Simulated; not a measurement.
# CaN, revPBE: a self-consistent calculation at fixed positions

Program: an electronic-structure code (development build), plane waves with its own PAW datasets. The system is an isolated atom, molecule or cluster in a periodic box.

## Input

Lengths are in Å, energies in eV and positions fractional. Keys for the starting density, mixing and convergence are left out.

```yaml
crystal:
  lattice:
    - [12.376096, 0.0, 0.0]
    - [0.0, 13.420513, 0.0]
    - [0.0, 0.0, 9.183289]
  atoms:
    - { symbol: Ca, position: [0.985128, 0.624859, 0.100427] }
    - { symbol: "N", position: [0.119092, 0.827985, 0.056581] }
kpoints:
  mp_grid: { grid: [1, 1, 1], shift: [0.0, 0.0, 0.0] }
magnetization:
  spin_polarized: false
scf:
  occupations: { method: fermi_dirac }
  lower_state_search: "off"
hamiltonian:
  pseudopotentials: { kind: paw }
  xc: revpbe
basis:
  ecutwfc: 420
```

## Result

- Free energy: -2197.6949 eV per cell, -1098.8475 eV per atom (its zero depends on the PAW datasets)
- Energy extrapolated to zero smearing: -2197.5020 eV per cell
- Valence electrons: 15
- k-points at the start of the run: 1
- Spin: not polarised

Electrons near each atom are the smooth valence density's integral over a sphere (radii in Å: Ca 1.40, N 1.02). The spheres may overlap, only waves up to 11 Å⁻¹ are summed, and the values aren't ionic charges.

| Atom | Electrons |
|---|---|
| Ca 1 | 8.19 |
| N 2 | 4.15 |

Long-wave Fourier components of the smooth valence density, as its integral over the cell times exp(-iG·r), in electrons:

| h k l | d, Å | Re | Im |
|---|---|---|---|
| 0 1 0 | 13.421 | -3.97 | 11.1 |
| 1 0 0 | 12.376 | 12.9 | -2.74 |
| 0 0 1 | 9.183 | 11.9 | -6.95 |
| 1 1 0 | 9.098 | -1.84 | 7.21 |
| 1 -1 0 | 9.098 | -6.92 | -11.7 |
| 0 1 1 | 7.579 | 2.42 | 11.7 |
| 0 1 -1 | 7.579 | -7.67 | 6.24 |
| 1 0 1 | 7.375 | 9.47 | -8.74 |
| 1 0 -1 | 7.375 | 10.9 | 3.67 |
| 0 2 0 | 6.710 | -2.72 | -4.11 |
| 1 1 1 | 6.463 | 2.84 | 7.76 |
| 1 1 -1 | 6.463 | -4.33 | 3.58 |
| 1 -1 1 | 6.463 | -10.7 | -5.94 |
| 1 -1 -1 | 6.463 | -0.04 | -12.9 |

This state isn't known to be the ground state.
